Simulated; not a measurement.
# Ba2BiSbO6, PBE: a self-consistent calculation at fixed positions

Program: an electronic-structure code (development build), plane waves with its own PAW datasets. The cell matches entry 2100575 of the Crystallography Open Database, at 1.017 times its volume per atom.

## Input

Lengths are in Å, energies in eV and positions fractional. Keys for the starting density, mixing and convergence are left out.

```yaml
crystal:
  lattice:
    - [-4.31436, 4.31438, 0.0]
    - [4.31436, 0.0, 4.31438]
    - [4.31436, 4.31438, 0.0]
  atoms:
    - { symbol: Ba, position: [0.25, 0.5, 0.25] }
    - { symbol: Ba, position: [0.75, 0.5, 0.75] }
    - { symbol: Bi, position: [0.0, 0.0, 0.0] }
    - { symbol: Sb, position: [0.5, 0.0, 0.5] }
    - { symbol: O, position: [0.73129, 0.0, 0.26871] }
    - { symbol: O, position: [0.26871, 0.0, 0.26871] }
    - { symbol: O, position: [0.26871, 0.0, 0.73129] }
    - { symbol: O, position: [0.73129, 0.0, 0.73129] }
    - { symbol: O, position: [0.26871, 0.53742, 0.73129] }
    - { symbol: O, position: [0.73129, 0.46258, 0.26871] }
kpoints:
  mp_grid: { grid: [4, 4, 4], shift: [0.0, 0.0, 0.0] }
magnetization:
  spin_polarized: false
scf:
  occupations: { method: fermi_dirac }
  lower_state_search: "off"
hamiltonian:
  pseudopotentials: { kind: paw }
  xc: pbe
basis:
  ecutwfc: 420
```

## Result

- Free energy: -34189.8672 eV per cell, -3418.9867 eV per atom (its zero depends on the PAW datasets)
- Energy extrapolated to zero smearing: -34189.8671 eV per cell
- Valence electrons: 86
- k-points at the start of the run: 8
- Spin: not polarised

Electrons near each atom are the smooth valence density's integral over a sphere (radii in Å: Ba 1.40, Bi 1.40, Sb 1.40, O 0.95). The spheres may overlap, only waves up to 11 Å⁻¹ are summed, and the values aren't ionic charges.

| Atom | Electrons |
|---|---|
| Ba 1 | 7.33 |
| Ba 2 | 7.33 |
| Bi 3 | 12.70 |
| Sb 4 | 13.91 |
| O 5 | 5.69 |
| O 6 | 5.69 |
| O 7 | 5.69 |
| O 8 | 5.69 |
| O 9 | 5.69 |
| O 10 | 5.69 |

Long-wave Fourier components of the smooth valence density, as its integral over the cell times exp(-iG·r), in electrons:

| h k l | d, Å | Re | Im |
|---|---|---|---|
| 0 1 1 | 4.982 | -4.31 | 0.00 |
| 1 -1 0 | 4.982 | -4.31 | 0.00 |
| 0 0 1 | 4.982 | -4.31 | 0.00 |
| 1 0 0 | 4.982 | -4.31 | 0.00 |
| 1 0 1 | 4.314 | 21.1 | 0.00 |
| 0 1 0 | 4.314 | 21.1 | 0.00 |
| 1 -1 -1 | 4.314 | 21.1 | 0.00 |
| 0 1 2 | 3.051 | 15.1 | 0.00 |
| 1 1 1 | 3.051 | 15.1 | 0.00 |
| 1 -2 -1 | 3.051 | 15.1 | 0.00 |
| 1 -1 1 | 3.051 | 15.1 | 0.00 |
| 2 -1 0 | 3.051 | 15.1 | 0.00 |
| 1 0 -1 | 3.051 | 15.1 | 0.00 |
| 1 0 2 | 2.602 | -0.14 | 0.00 |

This state isn't known to be the ground state.
